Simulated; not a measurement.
# Co2La2Ge2, r2SCAN: a self-consistent calculation at fixed positions

Program: an electronic-structure code (development build), plane waves with its own PAW datasets. The cell is strained, with displaced atoms. It was generated, and needn't be a real material.

## Input

Lengths are in Å, energies in eV and positions fractional. Keys for the starting density, mixing and convergence are left out.

```yaml
crystal:
  lattice:
    - [4.207661, -0.005961, 0.010858]
    - [-0.005961, 4.194377, -0.002605]
    - [0.018195, -0.004366, 7.037329]
  atoms:
    - { symbol: Co, position: [0.93538, 0.050974, 0.019954] }
    - { symbol: Co, position: [0.493842, 0.479078, 0.986229] }
    - { symbol: La, position: [0.008394, 0.508383, 0.297945] }
    - { symbol: La, position: [0.532421, 0.983558, 0.691684] }
    - { symbol: Ge, position: [0.099113, 0.474571, 0.790429] }
    - { symbol: Ge, position: [0.481788, 0.977247, 0.18991] }
kpoints:
  mp_grid: { grid: [4, 4, 3], shift: [0.5, 0.5, 0.0] }
magnetization:
  spin_polarized: false
scf:
  occupations: { method: fermi_dirac, width: 0.0395 }
  lower_state_search: "off"
hamiltonian:
  pseudopotentials: { kind: paw }
  xc: r2scan
basis:
  ecutwfc: 500
```

## Result

- Free energy: -31400.2049 eV per cell, -5233.3675 eV per atom (its zero depends on the PAW datasets)
- Energy extrapolated to zero smearing: -31400.1942 eV per cell
- Valence electrons: 84
- k-points at the start of the run: 24
- Spin: not polarised

Electrons near each atom are the smooth valence density's integral over a sphere (radii in Å: Co 1.39, La 1.40, Ge 1.40). The spheres may overlap, only waves up to 11 Å⁻¹ are summed, and the values aren't ionic charges.

| Atom | Electrons |
|---|---|
| Co 1 | 16.83 |
| Co 2 | 16.94 |
| La 3 | 8.32 |
| La 4 | 8.28 |
| Ge 5 | 13.32 |
| Ge 6 | 13.32 |

Long-wave Fourier components of the smooth valence density, as the integral over the cell of the density times exp(-iG·r), in electrons:

| h k l | d, Å | Re | Im |
|---|---|---|---|
| 0 0 1 | 7.037 | 34.2 | -0.32 |
| 1 0 0 | 4.208 | -3.12 | -1.89 |
| 0 1 0 | 4.194 | -0.62 | -5.69 |
| 1 0 1 | 3.620 | 1.76 | 8.25 |
| 0 1 -1 | 3.605 | -2.16 | 6.74 |
| 1 0 -1 | 3.603 | -6.99 | -3.03 |
| 0 1 1 | 3.601 | 2.74 | -19.3 |
| 0 0 2 | 3.519 | 1.25 | -3.69 |
| 1 -1 0 | 2.975 | -2.25 | 15.6 |
| 1 1 0 | 2.966 | -0.77 | 5.89 |
| 1 -1 1 | 2.744 | 12.2 | 10.6 |
| 1 1 1 | 2.736 | 14.4 | 2.97 |
| 1 -1 -1 | 2.736 | 23.9 | 5.84 |
| 1 1 -1 | 2.731 | 26.8 | 3.14 |

This state isn't known to be the ground state. Spin polarisation was switched off, and a magnetic state may lie much lower.
